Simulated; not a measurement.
# Yb4Pd8B4, PBE: a self-consistent calculation at fixed positions

Program: an electronic-structure code (development build), plane waves with its own PAW datasets. The cell is a known structure type with other elements put in, then strained and with its atoms displaced. It was generated, and needn't be a real material.

## Input

Lengths are in Å, energies in eV and positions fractional. Keys for the starting density, mixing and convergence are left out.

```yaml
crystal:
  lattice:
    - [6.815905, 0.011718, 0.035796]
    - [0.01132, 6.661403, 0.027672]
    - [0.027134, 0.021714, 5.194642]
  atoms:
    - { symbol: Yb, position: [0.042728, 0.215643, 0.691446] }
    - { symbol: Yb, position: [0.493485, 0.732589, 0.088254] }
    - { symbol: Yb, position: [0.484348, 0.19588, 0.902564] }
    - { symbol: Yb, position: [0.928257, 0.788381, 0.420339] }
    - { symbol: Pd, position: [0.190778, 0.0061, 0.098506] }
    - { symbol: Pd, position: [0.330471, 0.876496, 0.548223] }
    - { symbol: Pd, position: [0.649538, 0.43896, 0.380991] }
    - { symbol: Pd, position: [0.802186, 0.518374, 0.903253] }
    - { symbol: Pd, position: [0.795991, 0.96515, 0.856012] }
    - { symbol: Pd, position: [0.66283, 0.066995, 0.433425] }
    - { symbol: Pd, position: [0.27407, 0.535561, 0.623872] }
    - { symbol: Pd, position: [0.220216, 0.452445, 0.119238] }
    - { symbol: B, position: [0.412352, 0.245435, 0.351988] }
    - { symbol: B, position: [0.122938, 0.74272, 0.857265] }
    - { symbol: B, position: [0.858746, 0.275619, 0.224878] }
    - { symbol: B, position: [0.631938, 0.75512, 0.630319] }
kpoints:
  mp_grid: { grid: [3, 3, 4], shift: [0.0, 0.0, 0.0] }
magnetization:
  spin_polarized: false
scf:
  occupations: { method: fermi_dirac }
  lower_state_search: "off"
hamiltonian:
  pseudopotentials: { kind: paw }
  xc: pbe
basis:
  ecutwfc: 420
```

## Result

- Free energy: -111587.6525 eV per cell, -6974.2283 eV per atom (its zero depends on the PAW datasets)
- Energy extrapolated to zero smearing: -111587.3529 eV per cell
- Valence electrons: 252
- k-points at the start of the run: 19
- Spin: not polarised

Electrons near each atom are the smooth valence density's integral over a sphere (radii in Å: Yb 1.40, Pd 1.40, B 1.15). The spheres may overlap, only waves up to 11 Å⁻¹ are summed, and the values aren't ionic charges.

| Atom | Electrons |
|---|---|
| Yb 1 | 22.31 |
| Yb 2 | 22.38 |
| Yb 3 | 22.40 |
| Yb 4 | 22.35 |
| Pd 5 | 17.55 |
| Pd 6 | 17.70 |
| Pd 7 | 17.78 |
| Pd 8 | 17.38 |
| Pd 9 | 17.71 |
| Pd 10 | 17.88 |
| Pd 11 | 17.70 |
| Pd 12 | 17.48 |
| B 13 | 2.84 |
| B 14 | 2.70 |
| B 15 | 2.72 |
| B 16 | 2.84 |

Long-wave Fourier components of the smooth valence density, as its integral over the cell times exp(-iG·r), in electrons:

| h k l | d, Å | Re | Im |
|---|---|---|---|
| 1 0 0 | 6.816 | -13.0 | -2.05 |
| 0 1 0 | 6.661 | 10.3 | 3.32 |
| 0 0 1 | 5.194 | 2.78 | 9.94 |
| 1 1 0 | 4.772 | 2.08 | 5.28 |
| 1 -1 0 | 4.756 | 5.64 | 6.33 |
| 1 0 1 | 4.152 | -16.7 | 6.57 |
| 0 1 1 | 4.113 | 17.1 | -2.77 |
| 1 0 -1 | 4.111 | -18.3 | -22.4 |
| 0 1 -1 | 4.080 | -28.4 | -17.7 |
| 1 1 1 | 3.538 | -17.2 | -25.6 |
| 1 -1 1 | 3.510 | -6.52 | -2.98 |
| 1 -1 -1 | 3.505 | 24.8 | 2.82 |
| 1 1 -1 | 3.491 | -15.4 | -8.31 |
| 2 0 0 | 3.408 | -9.64 | 2.08 |

This state isn't known to be the ground state.
